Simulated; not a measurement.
# C5H7F, revPBE: a self-consistent calculation at fixed positions

Program: an electronic-structure code (development build), plane waves with its own PAW datasets. The system is an isolated atom, molecule or cluster in a periodic box.

## Input

Lengths are in Å, energies in eV and positions fractional. Keys for the starting density, mixing and convergence are left out.

```yaml
crystal:
  lattice:
    - [15.419477, 0.0, 0.0]
    - [0.0, 15.206973, 0.0]
    - [0.0, 0.0, 14.338016]
  atoms:
    - { symbol: C, position: [0.601968595, 0.47187043, 0.458307377] }
    - { symbol: C, position: [0.517719336, 0.497442604, 0.484075653] }
    - { symbol: C, position: [0.48621133, 0.586744535, 0.445708571] }
    - { symbol: C, position: [0.470082548, 0.443211129, 0.544047219] }
    - { symbol: C, position: [0.398227725, 0.406161941, 0.516253628] }
    - { symbol: H, position: [0.625148542, 0.411263583, 0.483665428] }
    - { symbol: H, position: [0.6414553, 0.512485849, 0.412421002] }
    - { symbol: F, position: [0.399066002, 0.567536493, 0.428424135] }
    - { symbol: H, position: [0.516012672, 0.600143255, 0.385588333] }
    - { symbol: H, position: [0.495340329, 0.636444949, 0.496948598] }
    - { symbol: H, position: [0.48991992, 0.42475807, 0.614411667] }
    - { symbol: H, position: [0.3585447, 0.363555051, 0.556965351] }
    - { symbol: H, position: [0.377950987, 0.414527363, 0.440555807] }
kpoints:
  mp_grid: { grid: [1, 1, 1], shift: [0.0, 0.0, 0.0] }
magnetization:
  spin_polarized: false
scf:
  occupations: { method: fixed }
  lower_state_search: "off"
hamiltonian:
  pseudopotentials: { kind: paw }
  xc: revpbe
basis:
  ecutwfc: 420
```

## Result

- Free energy: -2179.6387 eV per cell, -167.6645 eV per atom (its zero depends on the PAW datasets)
- Valence electrons: 34
- k-points at the start of the run: 1
- Spin: not polarised

Electrons near each atom are the smooth valence density's integral over a sphere (radii in Å: C 1.06, H 0.66, F 0.96). The spheres may overlap, only waves up to 11 Å⁻¹ are summed, and the values aren't ionic charges.

| Atom | Electrons |
|---|---|
| C 1 | 4.49 |
| C 2 | 4.66 |
| C 3 | 4.91 |
| C 4 | 4.86 |
| C 5 | 4.61 |
| H 6 | 0.92 |
| H 7 | 0.87 |
| F 8 | 6.82 |
| H 9 | 1.02 |
| H 10 | 0.92 |
| H 11 | 0.87 |
| H 12 | 0.91 |
| H 13 | 0.82 |

Long-wave Fourier components of the smooth valence density, as its integral over the cell times exp(-iG·r), in electrons:

| h k l | d, Å | Re | Im |
|---|---|---|---|
| 1 0 0 | 15.419 | -29.1 | -4.81 |
| 0 1 0 | 15.207 | -30.0 | -0.25 |
| 0 0 1 | 14.338 | -31.3 | -4.92 |
| 1 1 0 | 10.827 | 25.8 | 3.40 |
| 1 -1 0 | 10.827 | 25.5 | 3.98 |
| 1 0 1 | 10.500 | 26.5 | 8.34 |
| 1 0 -1 | 10.500 | 27.0 | 0.40 |
| 0 1 1 | 10.432 | 30.6 | 4.98 |
| 0 1 -1 | 10.432 | 24.6 | -4.01 |
| 1 1 1 | 8.640 | -26.0 | -8.01 |
| 1 1 -1 | 8.640 | -21.3 | 1.47 |
| 1 -1 1 | 8.640 | -20.7 | -5.83 |
| 1 -1 -1 | 8.640 | -26.5 | -0.98 |
| 2 0 0 | 7.710 | 17.0 | 7.66 |

This state isn't known to be the ground state.
